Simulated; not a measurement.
# Y2Ge2Ti2, PBE: a self-consistent calculation at fixed positions

Program: an electronic-structure code (development build), plane waves with its own PAW datasets. The cell matches entry 1521601 of the Crystallography Open Database, at 0.997 times its volume per atom.

## Input

Lengths are in Å, energies in eV and positions fractional. Keys for the starting density, mixing and convergence are left out.

```yaml
crystal:
  lattice:
    - [4.045032, 0.0, 0.0]
    - [0.0, 4.045032, 0.0]
    - [0.0, 0.0, 7.622524]
  atoms:
    - { symbol: "Y", position: [0.25, 0.25, 0.658] }
    - { symbol: "Y", position: [0.75, 0.75, 0.342] }
    - { symbol: Ge, position: [0.25, 0.25, 0.257] }
    - { symbol: Ge, position: [0.75, 0.75, 0.743] }
    - { symbol: Ti, position: [0.75, 0.25, 0.0] }
    - { symbol: Ti, position: [0.25, 0.75, 0.0] }
kpoints:
  mp_grid: { grid: [5, 5, 3], shift: [0.0, 0.0, 0.0] }
magnetization:
  spin_polarized: false
scf:
  occupations: { method: fermi_dirac }
  lower_state_search: "off"
hamiltonian:
  pseudopotentials: { kind: paw }
  xc: pbe
basis:
  ecutwfc: 420
```

## Result

- Free energy: -21290.9346 eV per cell, -3548.4891 eV per atom (its zero depends on the PAW datasets)
- Energy extrapolated to zero smearing: -21290.8341 eV per cell
- Valence electrons: 74
- k-points at the start of the run: 12
- Spin: not polarised

Electrons near each atom are the smooth valence density's integral over a sphere (radii in Å: Y 1.40, Ge 1.40, Ti 1.40). The spheres may overlap, only waves up to 11 Å⁻¹ are summed, and the values aren't ionic charges.

| Atom | Electrons |
|---|---|
| Y 1 | 8.89 |
| Y 2 | 8.89 |
| Ge 3 | 13.16 |
| Ge 4 | 13.16 |
| Ti 5 | 10.83 |
| Ti 6 | 10.83 |

Long-wave Fourier components of the smooth valence density, as its integral over the cell times exp(-iG·r), in electrons:

| h k l | d, Å | Re | Im |
|---|---|---|---|
| 0 0 1 | 7.622 | 10.3 | 0.00 |
| 0 0 2 | 3.811 | -10.1 | 0.00 |
| 0 1 1 | 3.573 | -10.7 | 0.00 |
| 0 1 -1 | 3.573 | 10.7 | 0.00 |
| 1 0 1 | 3.573 | -10.7 | 0.00 |
| 1 0 -1 | 3.573 | 10.7 | 0.00 |
| 1 1 0 | 2.860 | -14.9 | 0.00 |
| 1 -1 0 | 2.860 | 14.9 | 0.00 |
| 0 1 2 | 2.774 | -6.95 | 0.00 |
| 0 1 -2 | 2.774 | 6.95 | 0.00 |
| 1 0 2 | 2.774 | -6.95 | 0.00 |
| 1 0 -2 | 2.774 | 6.95 | 0.00 |
| 1 1 1 | 2.678 | 18.9 | 0.00 |
| 1 1 -1 | 2.678 | 18.9 | 0.00 |

This state isn't known to be the ground state.
